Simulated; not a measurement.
# BaYCo2O5I, a composed functional: a self-consistent calculation at fixed positions

Program: an electronic-structure code (development build), plane waves with its own PAW datasets. The cell is a crystal's, with a point defect. It was generated, and needn't be a real material.

## Input

Lengths are in Å, energies in eV and positions fractional. Keys for the starting density, mixing and convergence are left out.

```yaml
crystal:
  lattice:
    - [4.509394, 0.018732, 0.049082]
    - [0.018732, 4.341204, -0.029215]
    - [0.094607, -0.056312, 8.485672]
  atoms:
    - { symbol: Ba, position: [0.946725, 0.028494, 0.968453] }
    - { symbol: "Y", position: [0.006409, 0.014317, 0.517878] }
    - { symbol: Co, position: [0.462882, 0.526564, 0.276806] }
    - { symbol: Co, position: [0.511169, 0.524728, 0.766867] }
    - { symbol: O, position: [0.459475, 0.464001, 0.991418] }
    - { symbol: O, position: [0.005163, 0.538817, 0.293864] }
    - { symbol: O, position: [0.498047, 0.041812, 0.311999] }
    - { symbol: O, position: [0.05465, 0.5275, 0.667442] }
    - { symbol: O, position: [0.494944, 0.047003, 0.687163] }
    - { symbol: I, position: [0.363156, 0.575529, 0.511088] }
kpoints:
  mp_grid: { grid: [4, 4, 2], shift: [0.5, 0.0, 0.0] }
magnetization:
  spin_polarized: false
scf:
  occupations: { method: fermi_dirac }
  lower_state_search: "off"
hamiltonian:
  pseudopotentials: { kind: paw }
  xc: { exchange: r2scan, correlation: pbe }
total_charge: -1
basis:
  ecutwfc: 500
```

## Result

- Free energy: -30439.1405 eV per cell, -3043.9140 eV per atom (its zero depends on the PAW datasets)
- Energy extrapolated to zero smearing: -30439.0481 eV per cell
- Valence electrons: 103
- k-points at the start of the run: 16
- Spin: not polarised

Electrons near each atom are the smooth valence density's integral over a sphere (radii in Å: Ba 1.40, Y 1.40, Co 1.39, O 0.95, I 1.40). The spheres may overlap, only waves up to 11 Å⁻¹ are summed, and the values aren't ionic charges.

| Atom | Electrons |
|---|---|
| Ba 1 | 7.30 |
| Y 2 | 8.98 |
| Co 3 | 16.95 |
| Co 4 | 16.80 |
| O 5 | 5.60 |
| O 6 | 5.57 |
| O 7 | 5.56 |
| O 8 | 5.78 |
| O 9 | 5.59 |
| I 10 | 16.20 |

Long-wave Fourier components of the smooth valence density, as its integral over the cell times exp(-iG·r), in electrons:

| h k l | d, Å | Re | Im |
|---|---|---|---|
| 0 0 1 | 8.484 | -21.2 | 3.63 |
| 1 0 0 | 4.508 | -30.3 | -14.3 |
| 0 1 0 | 4.341 | -32.7 | 6.91 |
| 0 0 2 | 4.242 | -12.4 | 5.39 |
| 1 0 1 | 4.018 | -0.50 | 11.2 |
| 1 0 -1 | 3.945 | 4.25 | 12.0 |
| 0 1 -1 | 3.886 | 4.12 | -7.70 |
| 0 1 1 | 3.843 | 5.33 | -5.97 |
| 1 1 0 | 3.141 | 30.7 | 9.85 |
| 1 0 2 | 3.124 | 19.9 | -12.8 |
| 1 -1 0 | 3.114 | 22.2 | 15.3 |
| 1 0 -2 | 3.056 | 23.4 | 2.27 |
| 0 1 -2 | 3.054 | 18.9 | 3.43 |
| 0 1 2 | 3.014 | 18.3 | -5.25 |

This state isn't known to be the ground state.
